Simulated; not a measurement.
# La2Ge2Hg, PBE: a self-consistent calculation at fixed positions

Program: an electronic-structure code (development build), plane waves with its own PAW datasets. The cell is a known structure type with other elements put in, at an estimated volume. It was generated, and needn't be a real material.

## Input

Lengths are in Å, energies in eV and positions fractional. Keys for the starting density, mixing and convergence are left out.

```yaml
crystal:
  lattice:
    - [0.0, 3.865755, 0.0]
    - [3.865755, 0.0, 0.0]
    - [1.932878, 1.932878, -7.528049]
  atoms:
    - { symbol: La, position: [0.325, 0.325, 0.35] }
    - { symbol: La, position: [0.675, 0.675, 0.65] }
    - { symbol: Ge, position: [0.147, 0.147, 0.706] }
    - { symbol: Ge, position: [0.853, 0.853, 0.294] }
    - { symbol: Hg, position: [0.0, 0.0, 0.0] }
kpoints:
  mp_grid: { grid: [5, 5, 3], shift: [0.0, 0.0, 0.5] }
magnetization:
  spin_polarized: false
scf:
  occupations: { method: cold, width: 0.2086 }
  lower_state_search: "off"
hamiltonian:
  pseudopotentials: { kind: paw }
  xc: pbe
basis:
  ecutwfc: 420
```

## Result

- Free energy: -34901.1216 eV per cell, -6980.2243 eV per atom (its zero depends on the PAW datasets)
- Energy extrapolated to zero smearing: -34901.1144 eV per cell
- Valence electrons: 70
- k-points at the start of the run: 24
- Spin: not polarised

Electrons near each atom are the smooth valence density's integral over a sphere (radii in Å: La 1.40, Ge 1.40, Hg 1.40). The spheres may overlap, only waves up to 11 Å⁻¹ are summed, and the values aren't ionic charges.

| Atom | Electrons |
|---|---|
| La 1 | 8.59 |
| La 2 | 8.59 |
| Ge 3 | 13.77 |
| Ge 4 | 13.77 |
| Hg 5 | 18.99 |

Long-wave Fourier components of the smooth valence density, as its integral over the cell times exp(-iG·r), in electrons:

| h k l | d, Å | Re | Im |
|---|---|---|---|
| 0 0 1 | 7.528 | 0.37 | 0.00 |
| 0 0 2 | 3.764 | -7.42 | 0.00 |
| 0 1 0 | 3.744 | 22.7 | 0.00 |
| 1 0 0 | 3.744 | 22.7 | 0.00 |
| 0 1 1 | 3.744 | 22.7 | 0.00 |
| 1 0 1 | 3.744 | 22.7 | 0.00 |
| 0 1 -1 | 3.063 | 2.53 | 0.00 |
| 1 0 -1 | 3.063 | 2.53 | 0.00 |
| 0 1 2 | 3.063 | 2.53 | 0.00 |
| 1 0 2 | 3.063 | 2.53 | 0.00 |
| 1 -1 0 | 2.733 | 36.5 | 0.00 |
| 1 1 1 | 2.733 | 36.5 | 0.00 |
| 1 1 0 | 2.569 | 2.39 | 0.00 |
| 1 1 2 | 2.569 | 2.39 | 0.00 |

This state isn't known to be the ground state.
